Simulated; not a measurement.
# Ni6In3, PBE: a self-consistent calculation at fixed positions

Program: an electronic-structure code (development build), plane waves with its own PAW datasets. The cell is a known structure type with other elements put in, then strained and with its atoms displaced. It was generated, and needn't be a real material.

## Input

Lengths are in Å, energies in eV and positions fractional. Keys for the starting density, mixing and convergence are left out.

```yaml
crystal:
  lattice:
    - [3.360034, 5.809068, -0.005512]
    - [-3.357186, 5.807423, 0.00229]
    - [-0.004123, -0.000983, 3.543927]
  atoms:
    - { symbol: Ni, position: [0.291541, 0.71578, 0.051897] }
    - { symbol: Ni, position: [0.683546, 0.03948, 0.928927] }
    - { symbol: Ni, position: [0.987273, 0.303419, 0.994851] }
    - { symbol: Ni, position: [0.59234, 0.379528, 0.511294] }
    - { symbol: Ni, position: [0.415446, 0.035879, 0.48654] }
    - { symbol: Ni, position: [0.970286, 0.634651, 0.498858] }
    - { symbol: In, position: [0.353955, 0.307914, 0.927568] }
    - { symbol: In, position: [0.676357, 0.637291, 0.081391] }
    - { symbol: In, position: [0.023318, 0.970155, 0.491376] }
kpoints:
  mp_grid: { grid: [3, 3, 5], shift: [0.5, 0.5, 0.0] }
magnetization:
  spin_polarized: false
scf:
  occupations: { method: fermi_dirac, width: 0.0697 }
  lower_state_search: "off"
hamiltonian:
  pseudopotentials: { kind: paw }
  xc: pbe
basis:
  ecutwfc: 420
```

## Result

- Free energy: -51826.8313 eV per cell, -5758.5368 eV per atom (its zero depends on the PAW datasets)
- Energy extrapolated to zero smearing: -51826.7683 eV per cell
- Valence electrons: 147
- k-points at the start of the run: 23
- Spin: not polarised

Electrons near each atom are the smooth valence density's integral over a sphere (radii in Å: Ni 1.38, In 1.40). The spheres may overlap, only waves up to 11 Å⁻¹ are summed, and the values aren't ionic charges.

| Atom | Electrons |
|---|---|
| Ni 1 | 17.67 |
| Ni 2 | 18.01 |
| Ni 3 | 17.66 |
| Ni 4 | 17.57 |
| Ni 5 | 17.64 |
| Ni 6 | 17.45 |
| In 7 | 12.26 |
| In 8 | 11.89 |
| In 9 | 11.70 |

Long-wave Fourier components of the smooth valence density, as the integral over the cell of the density times exp(-iG·r), in electrons:

| h k l | d, Å | Re | Im |
|---|---|---|---|
| 1 0 0 | 5.816 | -7.07 | 3.73 |
| 0 1 0 | 5.814 | -0.08 | -6.10 |
| 1 1 0 | 5.808 | -2.11 | 7.31 |
| 0 0 1 | 3.544 | 4.55 | 0.90 |
| 1 -1 0 | 3.359 | -18.1 | -12.3 |
| 2 1 0 | 3.355 | -10.4 | -14.2 |
| 1 2 0 | 3.354 | -11.0 | 15.5 |
| 1 0 -1 | 3.030 | 5.23 | -0.08 |
| 0 1 1 | 3.028 | 8.89 | 1.74 |
| 1 1 -1 | 3.026 | 16.4 | -4.90 |
| 1 1 1 | 3.025 | -8.35 | -13.1 |
| 0 1 -1 | 3.024 | -16.6 | -9.50 |
| 1 0 1 | 3.023 | -4.50 | -3.20 |
| 2 0 0 | 2.908 | 17.7 | 2.32 |

This state isn't known to be the ground state. Spin polarisation was switched off, and a magnetic state may lie much lower.
